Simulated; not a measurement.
# Os2Ga4, PBE: a self-consistent calculation at fixed positions

Program: an electronic-structure code (development build), plane waves with its own PAW datasets. The cell is strained, with displaced atoms. It was generated, and needn't be a real material.

## Input

Lengths are in Å, energies in eV and positions fractional. Keys for the starting density, mixing and convergence are left out.

```yaml
crystal:
  lattice:
    - [-0.041407, 4.642303, -0.184638]
    - [-0.102271, -2.491514, 4.45459]
    - [4.184608, 2.285152, -0.208194]
  atoms:
    - { symbol: Os, position: [0.025221, 0.982782, 0.946311] }
    - { symbol: Os, position: [0.290414, 0.535091, 0.483261] }
    - { symbol: Ga, position: [0.760026, 0.986276, 0.627773] }
    - { symbol: Ga, position: [0.298528, 0.961231, 0.334313] }
    - { symbol: Ga, position: [0.594585, 0.492046, 0.855302] }
    - { symbol: Ga, position: [0.972453, 0.537641, 0.132949] }
kpoints:
  mp_grid: { grid: [5, 4, 4], shift: [0.0, 0.0, 0.0] }
magnetization:
  spin_polarized: false
scf:
  occupations: { method: fermi_dirac }
  lower_state_search: "off"
hamiltonian:
  pseudopotentials: { kind: paw }
  xc: pbe
basis:
  ecutwfc: 420
```

## Result

- Free energy: -37899.2710 eV per cell, -6316.5452 eV per atom (its zero depends on the PAW datasets)
- Energy extrapolated to zero smearing: -37899.2617 eV per cell
- Valence electrons: 84
- k-points at the start of the run: 42
- Spin: not polarised

Electrons near each atom are the smooth valence density's integral over a sphere (radii in Å: Os 1.40, Ga 1.40). The spheres may overlap, only waves up to 11 Å⁻¹ are summed, and the values aren't ionic charges.

| Atom | Electrons |
|---|---|
| Os 1 | 15.10 |
| Os 2 | 14.98 |
| Ga 3 | 12.74 |
| Ga 4 | 12.73 |
| Ga 5 | 12.67 |
| Ga 6 | 12.61 |

Long-wave Fourier components of the smooth valence density, as its integral over the cell times exp(-iG·r), in electrons:

| h k l | d, Å | Re | Im |
|---|---|---|---|
| 0 1 0 | 4.347 | 0.20 | 9.47 |
| 0 0 1 | 4.200 | 0.28 | 1.71 |
| 1 -1 1 | 3.790 | -0.58 | -0.38 |
| 1 -1 0 | 3.764 | 6.08 | -0.59 |
| 1 0 0 | 3.643 | 7.15 | -4.38 |
| 1 0 1 | 3.522 | -3.78 | 4.12 |
| 0 1 -1 | 3.110 | -7.79 | -4.01 |
| 0 1 1 | 2.938 | -1.83 | 0.69 |
| 1 -2 1 | 2.466 | -3.79 | 7.17 |
| 1 -2 0 | 2.414 | 4.26 | 2.61 |
| 1 -1 2 | 2.344 | 21.0 | 22.1 |
| 1 0 -1 | 2.334 | 24.6 | 13.4 |
| 1 -1 -1 | 2.325 | 14.6 | -31.7 |
| 1 1 0 | 2.319 | 7.81 | 2.00 |

This state isn't known to be the ground state.
